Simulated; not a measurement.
# Co, a composed functional: a self-consistent calculation at fixed positions

Program: an electronic-structure code (development build), plane waves with its own PAW datasets. The system is an isolated atom, molecule or cluster in a periodic box.

## Input

Lengths are in Å, energies in eV and positions fractional. Keys for the starting density, mixing and convergence are left out.

```yaml
crystal:
  lattice:
    - [11.399756, 0.0, 0.0]
    - [0.0, 10.983102, 0.0]
    - [0.0, 0.0, 11.096049]
  atoms:
    - { symbol: Co, position: [0.030973, 0.106857, 0.773153] }
kpoints:
  mp_grid: { grid: [1, 1, 1], shift: [0.0, 0.0, 0.0] }
magnetization:
  spin_polarized: false
scf:
  occupations: { method: gaussian, width: 0.1307 }
  lower_state_search: "off"
hamiltonian:
  pseudopotentials: { kind: paw }
  xc: { exchange: r2scan, correlation: pbe }
basis:
  ecutwfc: 500
```

## Result

- Free energy: -5122.9119 eV per cell, -5122.9119 eV per atom (its zero depends on the PAW datasets)
- Energy extrapolated to zero smearing: -5122.8307 eV per cell
- Valence electrons: 17
- k-points at the start of the run: 1
- Spin: not polarised

Electrons near each atom are the smooth valence density's integral over a sphere (radii in Å: Co 1.39). The spheres may overlap, only waves up to 11 Å⁻¹ are summed, and the values aren't ionic charges.

| Atom | Electrons |
|---|---|
| Co 1 | 15.75 |

Long-wave Fourier components of the smooth valence density, as its integral over the cell times exp(-iG·r), in electrons:

| h k l | d, Å | Re | Im |
|---|---|---|---|
| 1 0 0 | 11.400 | 16.3 | -3.20 |
| 0 0 1 | 11.096 | 2.39 | 16.3 |
| 0 1 0 | 10.983 | 12.9 | -10.3 |
| 1 0 1 | 7.951 | 5.36 | 15.1 |
| 1 0 -1 | 7.951 | -0.79 | -16.0 |
| 1 1 0 | 7.909 | 10.5 | -12.3 |
| 1 -1 0 | 7.909 | 14.3 | 7.41 |
| 0 1 1 | 7.806 | 11.7 | 11.0 |
| 0 1 -1 | 7.806 | -8.05 | -13.9 |
| 1 1 1 | 6.441 | 13.3 | 8.32 |
| 1 1 -1 | 6.441 | -10.3 | -11.8 |
| 1 -1 1 | 6.441 | -5.10 | 14.8 |
| 1 -1 -1 | 6.441 | 9.14 | -12.7 |
| 2 0 0 | 5.700 | 14.3 | -5.86 |

A later search on this cell and these settings reached a state 118 meV per atom lower, so the state above isn't the ground state.
